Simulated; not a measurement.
# C, a composed functional: a self-consistent calculation at fixed positions

Program: an electronic-structure code (development build), plane waves with its own PAW datasets. The system is an isolated atom, molecule or cluster in a periodic box.

## Input

Lengths are in Å, energies in eV and positions fractional. Keys for the starting density, mixing and convergence are left out.

```yaml
crystal:
  lattice:
    - [11.028257, 0.0, 0.0]
    - [0.0, 9.527372, 0.0]
    - [0.0, 0.0, 10.36121]
  atoms:
    - { symbol: C, position: [0.976731, 0.050297, 0.806431] }
kpoints:
  mp_grid: { grid: [1, 1, 1], shift: [0.0, 0.0, 0.0] }
magnetization:
  spin_polarized: false
scf:
  occupations: { method: fermi_dirac }
  lower_state_search: "off"
hamiltonian:
  pseudopotentials: { kind: paw }
  xc: { exchange: r2scan, correlation: pbe }
basis:
  ecutwfc: 500
```

## Result

- Free energy: -241.9926 eV per cell, -241.9926 eV per atom (its zero depends on the PAW datasets)
- Energy extrapolated to zero smearing: -241.8017 eV per cell
- Valence electrons: 4
- k-points at the start of the run: 1
- Spin: not polarised

Electrons near each atom are the smooth valence density's integral over a sphere (radii in Å: C 1.06). The spheres may overlap, only waves up to 11 Å⁻¹ are summed, and the values aren't ionic charges.

| Atom | Electrons |
|---|---|
| C 1 | 2.86 |

Long-wave Fourier components of the smooth valence density, as its integral over the cell times exp(-iG·r), in electrons:

| h k l | d, Å | Re | Im |
|---|---|---|---|
| 1 0 0 | 11.028 | 3.75 | 0.55 |
| 0 0 1 | 10.361 | 1.31 | 3.53 |
| 0 1 0 | 9.527 | 3.54 | -1.16 |
| 1 0 1 | 7.551 | 0.74 | 3.50 |
| 1 0 -1 | 7.551 | 1.72 | -3.14 |
| 1 1 0 | 7.210 | 3.49 | -0.60 |
| 1 -1 0 | 7.210 | 3.17 | 1.58 |
| 0 1 1 | 7.013 | 2.18 | 2.75 |
| 0 1 -1 | 7.013 | 0.14 | -3.51 |
| 1 1 1 | 5.918 | 1.67 | 2.89 |
| 1 1 -1 | 5.918 | 0.61 | -3.28 |
| 1 -1 1 | 5.918 | -0.36 | 3.32 |
| 1 -1 -1 | 5.918 | 2.43 | -2.29 |
| 2 0 0 | 5.514 | 3.12 | 0.94 |

A later search on this cell and these settings reached a state 23 meV per atom lower, so the state above isn't the ground state.
